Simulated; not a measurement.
# H4PtNa2, a composed functional: a self-consistent calculation at fixed positions

Program: an electronic-structure code (development build), plane waves with its own PAW datasets. The cell is strained, with displaced atoms. It was generated, and needn't be a real material.

## Input

Lengths are in Å, energies in eV and positions fractional. Keys for the starting density, mixing and convergence are left out.

```yaml
crystal:
  lattice:
    - [-2.462935, 2.60473, 3.326743]
    - [2.529875, -2.514945, 3.309037]
    - [2.529425, 2.581434, -3.257159]
  atoms:
    - { symbol: H, position: [0.189402, 0.223152, 0.392895] }
    - { symbol: H, position: [0.215273, 0.779541, 0.009312] }
    - { symbol: H, position: [0.808385, 0.779916, 0.584075] }
    - { symbol: H, position: [0.793859, 0.229078, 0.002601] }
    - { symbol: Pt, position: [0.001278, 0.985166, 0.975785] }
    - { symbol: Na, position: [0.744281, 0.250309, 0.485081] }
    - { symbol: Na, position: [0.268459, 0.757735, 0.509814] }
kpoints:
  mp_grid: { grid: [4, 5, 5], shift: [0.5, 0.5, 0.5] }
magnetization:
  spin_polarized: false
scf:
  occupations: { method: fermi_dirac, width: 0.0187 }
  lower_state_search: "off"
hamiltonian:
  pseudopotentials: { kind: paw }
  xc: { exchange: { b88: 0.22, rpw86: 0.78 }, correlation: lda }
basis:
  ecutwfc: 420
```

## Result

- Free energy: -15764.2301 eV per cell, -2252.0329 eV per atom (its zero depends on the PAW datasets)
- Energy extrapolated to zero smearing: -15764.2301 eV per cell
- Valence electrons: 40
- k-points at the start of the run: 50
- Spin: not polarised

Electrons near each atom are the smooth valence density's integral over a sphere (radii in Å: H 0.66, Pt 1.40, Na 1.40). The spheres may overlap, only waves up to 11 Å⁻¹ are summed, and the values aren't ionic charges.

| Atom | Electrons |
|---|---|
| H 1 | 0.83 |
| H 2 | 0.84 |
| H 3 | 0.92 |
| H 4 | 0.77 |
| Pt 5 | 17.80 |
| Na 6 | 8.29 |
| Na 7 | 8.29 |

Long-wave Fourier components of the smooth valence density, as its integral over the cell times exp(-iG·r), in electrons:

| h k l | d, Å | Re | Im |
|---|---|---|---|
| 1 0 0 | 4.138 | 13.6 | -0.07 |
| 0 1 0 | 4.061 | 14.4 | 1.24 |
| 0 1 -1 | 4.033 | 15.2 | -0.89 |
| 1 0 -1 | 3.984 | 14.0 | -2.16 |
| 0 0 1 | 3.667 | -1.43 | 1.58 |
| 1 -1 0 | 3.575 | -1.65 | -1.06 |
| 1 1 -1 | 3.317 | 1.17 | 0.18 |
| 1 -1 1 | 2.592 | 19.5 | 0.44 |
| 1 -1 -1 | 2.529 | 18.7 | -2.61 |
| 1 1 0 | 2.501 | 21.1 | -0.09 |
| 2 0 -1 | 2.436 | 20.6 | -2.65 |
| 0 2 -1 | 2.426 | 20.6 | -0.58 |
| 1 1 -2 | 2.420 | 20.5 | -2.86 |
| 1 0 1 | 2.222 | 8.49 | 0.96 |

This state isn't known to be the ground state.
